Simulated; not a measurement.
# Br2As2Sc2, r2SCAN with spin-orbit coupling: a self-consistent calculation at fixed positions

Program: an electronic-structure code (development build), plane waves with its own PAW datasets. The cell is a known structure type with other elements put in, at an estimated volume. It was generated, and needn't be a real material.

## Input

Lengths are in Å, energies in eV and positions fractional. Keys for the starting density, mixing and convergence are left out.

```yaml
crystal:
  lattice:
    - [3.786048, 0.0, 0.0]
    - [0.0, 4.216637, 0.0]
    - [0.0, 0.0, 9.277177]
  atoms:
    - { symbol: Br, position: [0.25, 0.25, 0.16758] }
    - { symbol: Br, position: [0.75, 0.75, 0.83242] }
    - { symbol: As, position: [0.75, 0.75, 0.4679] }
    - { symbol: As, position: [0.25, 0.25, 0.5321] }
    - { symbol: Sc, position: [0.75, 0.25, 0.39341] }
    - { symbol: Sc, position: [0.25, 0.75, 0.60659] }
kpoints:
  mp_grid: { grid: [5, 4, 2], shift: [0.5, 0.5, 0.0] }
magnetization:
  noncollinear: true
  spin_orbit: true
scf:
  occupations: { method: fermi_dirac, width: 0.0142 }
hamiltonian:
  pseudopotentials: { kind: paw_fr }
  xc: r2scan
basis:
  ecutwfc: 500
```

## Result

- Free energy: -19582.1535 eV per cell, -3263.6923 eV per atom (its zero depends on the PAW datasets)
- Energy extrapolated to zero smearing: -19582.1535 eV per cell
- Valence electrons: 66
- k-points at the start of the run: 12
- Spin: spinor wavefunctions, with every site's spin moment under 0.01 μB

Electrons near each atom are the smooth valence density's integral over a sphere (radii in Å: Br 1.40, As 1.40, Sc 1.40). The spheres may overlap, only waves up to 11 Å⁻¹ are summed, and the values aren't ionic charges.

| Atom | Electrons |
|---|---|
| Br 1 | 6.06 |
| Br 2 | 6.06 |
| As 3 | 14.92 |
| As 4 | 14.92 |
| Sc 5 | 10.53 |
| Sc 6 | 10.53 |

Long-wave Fourier components of the smooth valence density, as its integral over the cell times exp(-iG·r), in electrons:

| h k l | d, Å | Re | Im |
|---|---|---|---|
| 0 0 1 | 9.277 | -37.5 | 0.00 |
| 0 0 2 | 4.639 | 21.9 | 0.00 |
| 0 1 1 | 3.839 | -11.9 | 0.00 |
| 0 1 -1 | 3.839 | 11.9 | 0.00 |
| 1 0 1 | 3.505 | 6.78 | 0.00 |
| 1 0 -1 | 3.505 | -6.78 | 0.00 |
| 0 1 2 | 3.120 | -0.47 | 0.00 |
| 0 1 -2 | 3.120 | 0.47 | 0.00 |
| 0 0 3 | 3.092 | -17.8 | 0.00 |
| 1 0 2 | 2.933 | -24.7 | 0.00 |
| 1 0 -2 | 2.933 | 24.7 | 0.00 |
| 1 1 0 | 2.817 | -12.4 | 0.00 |
| 1 -1 0 | 2.817 | 12.4 | 0.00 |
| 1 1 1 | 2.696 | 7.11 | 0.00 |

This state isn't known to be the ground state.
